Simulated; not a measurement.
# Hg4As8O24, LDA: a self-consistent calculation at fixed positions

Program: an electronic-structure code (development build), plane waves with its own PAW datasets. The cell is strained, with displaced atoms. It was generated, and needn't be a real material.

## Input

Lengths are in Å, energies in eV and positions fractional. Keys for the starting density, mixing and convergence are left out.

```yaml
crystal:
  lattice:
    - [9.891423, 0.077851, 0.182828]
    - [-4.878291, 8.475669, -0.149471]
    - [0.09396, -0.034453, 4.872015]
  atoms:
    - { symbol: Hg, position: [0.034759, 0.012793, 0.003268] }
    - { symbol: Hg, position: [0.97744, 0.507886, 0.009199] }
    - { symbol: Hg, position: [0.511927, 0.00287, 0.992533] }
    - { symbol: Hg, position: [0.527527, 0.50321, 0.024187] }
    - { symbol: As, position: [0.146797, 0.33266, 0.474073] }
    - { symbol: As, position: [0.161536, 0.858622, 0.501964] }
    - { symbol: As, position: [0.653661, 0.335439, 0.522405] }
    - { symbol: As, position: [0.667943, 0.838394, 0.502348] }
    - { symbol: As, position: [0.325017, 0.173023, 0.511772] }
    - { symbol: As, position: [0.347446, 0.686615, 0.467578] }
    - { symbol: As, position: [0.82863, 0.185166, 0.518975] }
    - { symbol: As, position: [0.818188, 0.681595, 0.513483] }
    - { symbol: O, position: [0.204304, 0.010329, 0.278093] }
    - { symbol: O, position: [0.160494, 0.480298, 0.272443] }
    - { symbol: O, position: [0.695429, 0.991802, 0.337822] }
    - { symbol: O, position: [0.71725, 0.498927, 0.274452] }
    - { symbol: O, position: [0.997865, 0.171506, 0.346065] }
    - { symbol: O, position: [0.018978, 0.700932, 0.291522] }
    - { symbol: O, position: [0.505537, 0.191672, 0.247656] }
    - { symbol: O, position: [0.494297, 0.706073, 0.237046] }
    - { symbol: O, position: [0.297894, 0.293657, 0.311493] }
    - { symbol: O, position: [0.33908, 0.823107, 0.266294] }
    - { symbol: O, position: [0.813146, 0.304147, 0.267502] }
    - { symbol: O, position: [0.819475, 0.803041, 0.292406] }
    - { symbol: O, position: [0.982361, 0.293643, 0.690061] }
    - { symbol: O, position: [0.011104, 0.854752, 0.667742] }
    - { symbol: O, position: [0.473321, 0.299206, 0.732386] }
    - { symbol: O, position: [0.505128, 0.80913, 0.705635] }
    - { symbol: O, position: [0.313431, 0.004858, 0.74331] }
    - { symbol: O, position: [0.300024, 0.510435, 0.67815] }
    - { symbol: O, position: [0.805149, 0.009, 0.666708] }
    - { symbol: O, position: [0.81099, 0.489369, 0.737929] }
    - { symbol: O, position: [0.196314, 0.184329, 0.692466] }
    - { symbol: O, position: [0.184066, 0.678762, 0.699935] }
    - { symbol: O, position: [0.678603, 0.16662, 0.698167] }
    - { symbol: O, position: [0.674386, 0.685576, 0.683138] }
kpoints:
  mp_grid: { grid: [2, 2, 4], shift: [0.0, 0.0, 0.0] }
magnetization:
  spin_polarized: false
scf:
  occupations: { method: cold, width: 0.0185 }
  lower_state_search: "off"
hamiltonian:
  pseudopotentials: { kind: paw }
  xc: lda
basis:
  ecutwfc: 420
```

## Result

- Free energy: -105569.8731 eV per cell, -2932.4965 eV per atom (its zero depends on the PAW datasets)
- Energy extrapolated to zero smearing: -105569.8732 eV per cell
- Valence electrons: 344
- k-points at the start of the run: 12
- Spin: not polarised

Electrons near each atom are the smooth valence density's integral over a sphere (radii in Å: Hg 1.40, As 1.40, O 0.95). The spheres may overlap, only waves up to 11 Å⁻¹ are summed, and the values aren't ionic charges.

| Atom | Electrons |
|---|---|
| Hg 1 | 18.51 |
| Hg 2 | 18.57 |
| Hg 3 | 18.55 |
| Hg 4 | 18.40 |
| As 5 | 16.59 |
| As 6 | 16.21 |
| As 7 | 15.12 |
| As 8 | 17.00 |
| As 9 | 17.30 |
| As 10 | 16.13 |
| As 11 | 17.61 |
| As 12 | 16.37 |
| O 13 | 5.84 |
| O 14 | 5.72 |
| O 15 | 5.93 |
| O 16 | 5.66 |
| O 17 | 5.88 |
| O 18 | 5.67 |
| O 19 | 5.57 |
| O 20 | 5.71 |
| O 21 | 5.86 |
| O 22 | 5.72 |
| O 23 | 5.70 |
| O 24 | 5.87 |
| O 25 | 5.99 |
| O 26 | 5.86 |
| O 27 | 5.75 |
| O 28 | 5.80 |
| O 29 | 5.63 |
| O 30 | 5.63 |
| O 31 | 5.87 |
| O 32 | 5.63 |
| O 33 | 5.97 |
| O 34 | 5.56 |
| O 35 | 5.88 |
| O 36 | 5.93 |

Long-wave Fourier components of the smooth valence density, as the integral over the cell of the density times exp(-iG·r), in electrons:

| h k l | d, Å | Re | Im |
|---|---|---|---|
| 1 0 0 | 8.610 | -0.51 | 3.96 |
| 0 1 0 | 8.513 | 8.15 | -3.62 |
| 1 -1 0 | 8.489 | 1.35 | -5.62 |
| 1 1 0 | 4.957 | -3.75 | -16.1 |
| 2 -1 0 | 4.942 | -0.90 | -9.18 |
| 1 -2 0 | 4.888 | 6.98 | -0.24 |
| 0 0 1 | 4.869 | -66.1 | -3.36 |
| 2 0 0 | 4.305 | -2.13 | -11.9 |
| 1 -1 1 | 4.298 | -4.34 | -14.4 |
| 1 0 1 | 4.286 | -10.7 | -2.38 |
| 0 2 0 | 4.257 | -4.45 | -0.08 |
| 0 1 -1 | 4.253 | -12.0 | -4.76 |
| 2 -2 0 | 4.245 | -3.93 | -20.0 |
| 0 1 1 | 4.201 | -2.39 | 7.63 |

This state isn't known to be the ground state.
